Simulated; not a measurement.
# Sr4Ga2Ta2O12, r2SCAN: a self-consistent calculation at fixed positions

Program: an electronic-structure code (development build), plane waves with its own PAW datasets. The cell is disordered. It was generated, and needn't be a real material.

## Input

Lengths are in Å, energies in eV and positions fractional. Keys for the starting density, mixing and convergence are left out.

```yaml
crystal:
  lattice:
    - [7.318438, -1.366946, 0.094691]
    - [0.215889, 5.957646, -1.259508]
    - [-0.635739, -0.182678, 6.020281]
  atoms:
    - { symbol: Sr, position: [0.000952, 0.749183, 0.481079] }
    - { symbol: Sr, position: [0.593452, 0.336251, 0.091648] }
    - { symbol: Sr, position: [0.688875, 0.07333, 0.482115] }
    - { symbol: Sr, position: [0.13712, 0.181153, 0.913597] }
    - { symbol: Ga, position: [0.423937, 0.325368, 0.659916] }
    - { symbol: Ga, position: [0.33556, 0.67762, 0.67521] }
    - { symbol: Ta, position: [0.154658, 0.711882, 0.02221] }
    - { symbol: Ta, position: [0.090696, 0.259868, 0.428207] }
    - { symbol: O, position: [0.319116, 0.489143, 0.20924] }
    - { symbol: O, position: [0.668939, 0.659104, 0.435827] }
    - { symbol: O, position: [0.851451, 0.132209, 0.133298] }
    - { symbol: O, position: [0.87828, 0.755684, 0.84699] }
    - { symbol: O, position: [0.466436, 0.513159, 0.435365] }
    - { symbol: O, position: [0.477179, 0.991984, 0.788273] }
    - { symbol: O, position: [0.497947, 0.710713, 0.23686] }
    - { symbol: O, position: [0.946645, 0.414277, 0.149556] }
    - { symbol: O, position: [0.851124, 0.607806, 0.043179] }
    - { symbol: O, position: [0.615481, 0.800974, 0.718176] }
    - { symbol: O, position: [0.312484, 0.741386, 0.36981] }
    - { symbol: O, position: [0.348898, 0.990508, 0.550065] }
kpoints:
  mp_grid: { grid: [3, 3, 3], shift: [0.0, 0.0, 0.0] }
magnetization:
  spin_polarized: false
scf:
  occupations: { method: fermi_dirac }
  lower_state_search: "off"
hamiltonian:
  pseudopotentials: { kind: paw }
  xc: r2scan
basis:
  ecutwfc: 500
```

## Result

- Free energy: -48472.3759 eV per cell, -2423.6188 eV per atom (its zero depends on the PAW datasets)
- Energy extrapolated to zero smearing: -48472.2055 eV per cell
- Valence electrons: 164
- k-points at the start of the run: 14
- Spin: not polarised

Electrons near each atom are the smooth valence density's integral over a sphere (radii in Å: Sr 1.40, Ga 1.40, Ta 1.40, O 0.95). The spheres may overlap, only waves up to 11 Å⁻¹ are summed, and the values aren't ionic charges.

| Atom | Electrons |
|---|---|
| Sr 1 | 8.33 |
| Sr 2 | 8.28 |
| Sr 3 | 8.20 |
| Sr 4 | 8.30 |
| Ga 5 | 12.73 |
| Ga 6 | 12.99 |
| Ta 7 | 11.04 |
| Ta 8 | 11.09 |
| O 9 | 5.75 |
| O 10 | 5.61 |
| O 11 | 5.55 |
| O 12 | 5.51 |
| O 13 | 5.75 |
| O 14 | 5.67 |
| O 15 | 5.60 |
| O 16 | 5.63 |
| O 17 | 5.56 |
| O 18 | 5.54 |
| O 19 | 5.77 |
| O 20 | 5.71 |

Long-wave Fourier components of the smooth valence density, as its integral over the cell times exp(-iG·r), in electrons:

| h k l | d, Å | Re | Im |
|---|---|---|---|
| 1 0 0 | 7.306 | -12.5 | -18.5 |
| 0 0 1 | 5.835 | -14.2 | -0.07 |
| 0 1 0 | 5.828 | -15.3 | 13.9 |
| 1 -1 0 | 4.997 | 0.80 | 11.4 |
| 1 0 -1 | 4.866 | 11.1 | 23.1 |
| 0 1 -1 | 4.777 | 0.79 | -17.8 |
| 1 0 1 | 4.305 | 29.2 | -5.69 |
| 1 1 0 | 4.214 | 6.40 | 4.46 |
| 1 -1 1 | 4.073 | 0.72 | -8.63 |
| 1 1 -1 | 3.928 | 8.69 | 14.9 |
| 0 1 1 | 3.681 | -9.87 | 10.9 |
| 2 0 0 | 3.653 | 9.29 | 10.3 |
| 1 -1 -1 | 3.568 | -18.4 | -16.3 |
| 2 -1 0 | 3.369 | 3.98 | -0.08 |

This state isn't known to be the ground state.
